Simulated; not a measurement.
# Hf2B2Te8, r2SCAN: a self-consistent calculation at fixed positions

Program: an electronic-structure code (development build), plane waves with its own PAW datasets. The cell is a known structure type with other elements put in, then strained and with its atoms displaced. It was generated, and needn't be a real material.

## Input

Lengths are in Å, energies in eV and positions fractional. Keys for the starting density, mixing and convergence are left out.

```yaml
crystal:
  lattice:
    - [4.030708, 0.151991, 0.178874]
    - [1.710704, -7.593971, 0.352493]
    - [-0.493227, 0.361881, -10.769263]
  atoms:
    - { symbol: Hf, position: [0.607615, 0.682952, 0.770349] }
    - { symbol: Hf, position: [0.450461, 0.298743, 0.276878] }
    - { symbol: B, position: [0.307859, 0.537283, 0.468747] }
    - { symbol: B, position: [0.697485, 0.456968, 0.955304] }
    - { symbol: Te, position: [0.963463, 0.946147, 0.732635] }
    - { symbol: Te, position: [0.066057, 0.984473, 0.223702] }
    - { symbol: Te, position: [0.065912, 0.816371, 0.98475] }
    - { symbol: Te, position: [0.916804, 0.200973, 0.454692] }
    - { symbol: Te, position: [0.32495, 0.404065, 0.741598] }
    - { symbol: Te, position: [0.752995, 0.563289, 0.180653] }
    - { symbol: Te, position: [0.40395, 0.24555, 0.99755] }
    - { symbol: Te, position: [0.670296, 0.786554, 0.482866] }
kpoints:
  mp_grid: { grid: [5, 3, 2], shift: [0.0, 0.0, 0.0] }
magnetization:
  spin_polarized: false
scf:
  occupations: { method: fermi_dirac }
  lower_state_search: "off"
hamiltonian:
  pseudopotentials: { kind: paw }
  xc: r2scan
basis:
  ecutwfc: 500
```

## Result

- Free energy: -87735.2160 eV per cell, -7311.2680 eV per atom (its zero depends on the PAW datasets)
- Energy extrapolated to zero smearing: -87735.1274 eV per cell
- Valence electrons: 186
- k-points at the start of the run: 16
- Spin: not polarised

Electrons near each atom are the smooth valence density's integral over a sphere (radii in Å: Hf 1.40, B 1.15, Te 1.40). The spheres may overlap, only waves up to 11 Å⁻¹ are summed, and the values aren't ionic charges.

| Atom | Electrons |
|---|---|
| Hf 1 | 23.84 |
| Hf 2 | 23.84 |
| B 3 | 2.07 |
| B 4 | 2.35 |
| Te 5 | 14.11 |
| Te 6 | 14.08 |
| Te 7 | 14.09 |
| Te 8 | 14.17 |
| Te 9 | 14.13 |
| Te 10 | 14.09 |
| Te 11 | 14.12 |
| Te 12 | 13.97 |

Long-wave Fourier components of the smooth valence density, as its integral over the cell times exp(-iG·r), in electrons:

| h k l | d, Å | Re | Im |
|---|---|---|---|
| 0 0 1 | 10.716 | 6.03 | -2.35 |
| 0 1 0 | 7.638 | -5.45 | 1.57 |
| 0 1 -1 | 6.446 | 31.3 | 9.80 |
| 0 1 1 | 6.015 | -41.1 | 1.58 |
| 0 0 2 | 5.358 | -35.5 | 9.47 |
| 0 1 -2 | 4.545 | 8.46 | -1.09 |
| 0 1 2 | 4.243 | 24.0 | 0.29 |
| 1 0 0 | 3.957 | -14.1 | 10.4 |
| 0 2 0 | 3.819 | -32.6 | 14.4 |
| 1 0 -1 | 3.805 | 1.77 | -13.3 |
| 1 1 0 | 3.801 | 10.0 | 10.0 |
| 1 1 -1 | 3.710 | -3.61 | 15.5 |
| 0 2 -1 | 3.683 | 3.97 | 1.68 |
| 1 0 1 | 3.626 | -3.59 | -17.9 |

This state isn't known to be the ground state.
